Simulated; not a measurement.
# Cs2CaH4, LDA: a self-consistent calculation at fixed positions

Program: an electronic-structure code (development build), plane waves with its own PAW datasets. The cell is a known structure type with other elements put in, then strained and with its atoms displaced. It was generated, and needn't be a real material.

## Input

Lengths are in Å, energies in eV and positions fractional. Keys for the starting density, mixing and convergence are left out.

```yaml
crystal:
  lattice:
    - [-0.044866, 4.698011, 0.031568]
    - [4.654185, -0.044866, -0.127671]
    - [2.515173, 2.274521, -7.442961]
  atoms:
    - { symbol: Cs, position: [0.334716, 0.33554, 0.265062] }
    - { symbol: Cs, position: [0.611383, 0.722908, 0.695079] }
    - { symbol: Ca, position: [0.027129, 0.992107, 0.981005] }
    - { symbol: H, position: [0.074498, 0.064788, 0.720323] }
    - { symbol: H, position: [0.797126, 0.922494, 0.339102] }
    - { symbol: H, position: [0.063221, 0.473161, 0.987014] }
    - { symbol: H, position: [0.518565, 0.065523, 0.987752] }
kpoints:
  mp_grid: { grid: [4, 4, 3], shift: [0.0, 0.0, 0.0] }
magnetization:
  spin_polarized: false
scf:
  occupations: { method: fermi_dirac }
  lower_state_search: "off"
hamiltonian:
  pseudopotentials: { kind: paw }
  xc: lda
basis:
  ecutwfc: 420
```

## Result

- Free energy: -12846.7964 eV per cell, -1835.2566 eV per atom (its zero depends on the PAW datasets)
- Energy extrapolated to zero smearing: -12846.7964 eV per cell
- Valence electrons: 32
- k-points at the start of the run: 26
- Spin: not polarised

Electrons near each atom are the smooth valence density's integral over a sphere (radii in Å: Cs 1.40, Ca 1.40, H 0.66). The spheres may overlap, only waves up to 11 Å⁻¹ are summed, and the values aren't ionic charges.

| Atom | Electrons |
|---|---|
| Cs 1 | 6.69 |
| Cs 2 | 6.70 |
| Ca 3 | 8.47 |
| H 4 | 0.63 |
| H 5 | 0.58 |
| H 6 | 0.62 |
| H 7 | 0.60 |

Long-wave Fourier components of the smooth valence density, as its integral over the cell times exp(-iG·r), in electrons:

| h k l | d, Å | Re | Im |
|---|---|---|---|
| 0 0 1 | 7.386 | 6.87 | 0.96 |
| 0 1 1 | 4.506 | -1.62 | 1.13 |
| 1 0 0 | 4.493 | 1.59 | -2.14 |
| 1 0 1 | 4.460 | 2.08 | -2.27 |
| 0 1 0 | 4.365 | 5.43 | 0.51 |
| 0 0 2 | 3.693 | -0.65 | 0.45 |
| 0 1 2 | 3.478 | 9.84 | 2.15 |
| 1 0 -1 | 3.421 | 11.1 | -2.67 |
| 1 0 2 | 3.377 | 10.5 | 2.83 |
| 1 -1 0 | 3.335 | 12.3 | 1.86 |
| 0 1 -1 | 3.290 | 11.4 | -3.33 |
| 1 1 1 | 3.273 | 12.5 | 1.61 |
| 1 -1 -1 | 3.097 | 3.66 | -2.04 |
| 1 1 2 | 3.027 | 3.04 | 1.03 |

This state isn't known to be the ground state.
